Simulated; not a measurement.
# Br4PtK2, PBE: a self-consistent calculation at fixed positions

Program: an electronic-structure code (development build), plane waves with its own PAW datasets. The cell is a known structure type with other elements put in, then strained and with its atoms displaced. It was generated, and needn't be a real material.

## Input

Lengths are in Å, energies in eV and positions fractional. Keys for the starting density, mixing and convergence are left out.

```yaml
crystal:
  lattice:
    - [7.082523, -0.012822, -0.096191]
    - [-0.012822, 7.06196, -0.019849]
    - [-0.056792, -0.011719, 4.239399]
  atoms:
    - { symbol: Br, position: [0.242915, 0.237429, 0.996756] }
    - { symbol: Br, position: [0.768263, 0.23172, 0.01179] }
    - { symbol: Br, position: [0.769184, 0.768594, 0.997444] }
    - { symbol: Br, position: [0.2308, 0.765952, 0.997973] }
    - { symbol: Pt, position: [0.999462, 0.002482, 0.990078] }
    - { symbol: K, position: [0.999758, 0.498793, 0.513131] }
    - { symbol: K, position: [0.492553, 0.996792, 0.503914] }
kpoints:
  mp_grid: { grid: [3, 3, 4], shift: [0.0, 0.0, 0.5] }
magnetization:
  spin_polarized: false
scf:
  occupations: { method: fermi_dirac }
  lower_state_search: "off"
hamiltonian:
  pseudopotentials: { kind: paw }
  xc: pbe
total_charge: 1
basis:
  ecutwfc: 420
```

## Result

- Free energy: -26742.6318 eV per cell, -3820.3760 eV per atom (its zero depends on the PAW datasets)
- Energy extrapolated to zero smearing: -26742.5271 eV per cell
- Valence electrons: 63
- k-points at the start of the run: 18
- Spin: not polarised

Electrons near each atom are the smooth valence density's integral over a sphere (radii in Å: Br 1.40, Pt 1.40, K 1.40). The spheres may overlap, only waves up to 11 Å⁻¹ are summed, and the values aren't ionic charges.

| Atom | Electrons |
|---|---|
| Br 1 | 6.12 |
| Br 2 | 6.18 |
| Br 3 | 6.18 |
| Br 4 | 6.16 |
| Pt 5 | 17.18 |
| K 6 | 7.83 |
| K 7 | 7.83 |

Long-wave Fourier components of the smooth valence density, as its integral over the cell times exp(-iG·r), in electrons:

| h k l | d, Å | Re | Im |
|---|---|---|---|
| 1 0 0 | 7.081 | 18.6 | -0.35 |
| 0 1 0 | 7.062 | 18.7 | -0.17 |
| 1 -1 0 | 5.010 | 0.98 | -0.01 |
| 1 1 0 | 4.991 | 0.89 | -0.03 |
| 0 0 1 | 4.238 | 18.6 | 1.44 |
| 1 0 -1 | 3.680 | 13.8 | -0.83 |
| 0 1 -1 | 3.643 | 14.3 | -0.68 |
| 0 1 1 | 3.625 | 13.7 | 0.15 |
| 1 0 1 | 3.594 | 14.2 | 1.36 |
| 2 0 0 | 3.540 | 9.43 | 1.16 |
| 0 2 0 | 3.531 | 9.45 | 0.11 |
| 1 1 -1 | 3.268 | 22.3 | 0.88 |
| 1 -1 -1 | 3.260 | 22.3 | -0.22 |
| 1 -1 1 | 3.212 | 22.1 | 0.68 |

This state isn't known to be the ground state.
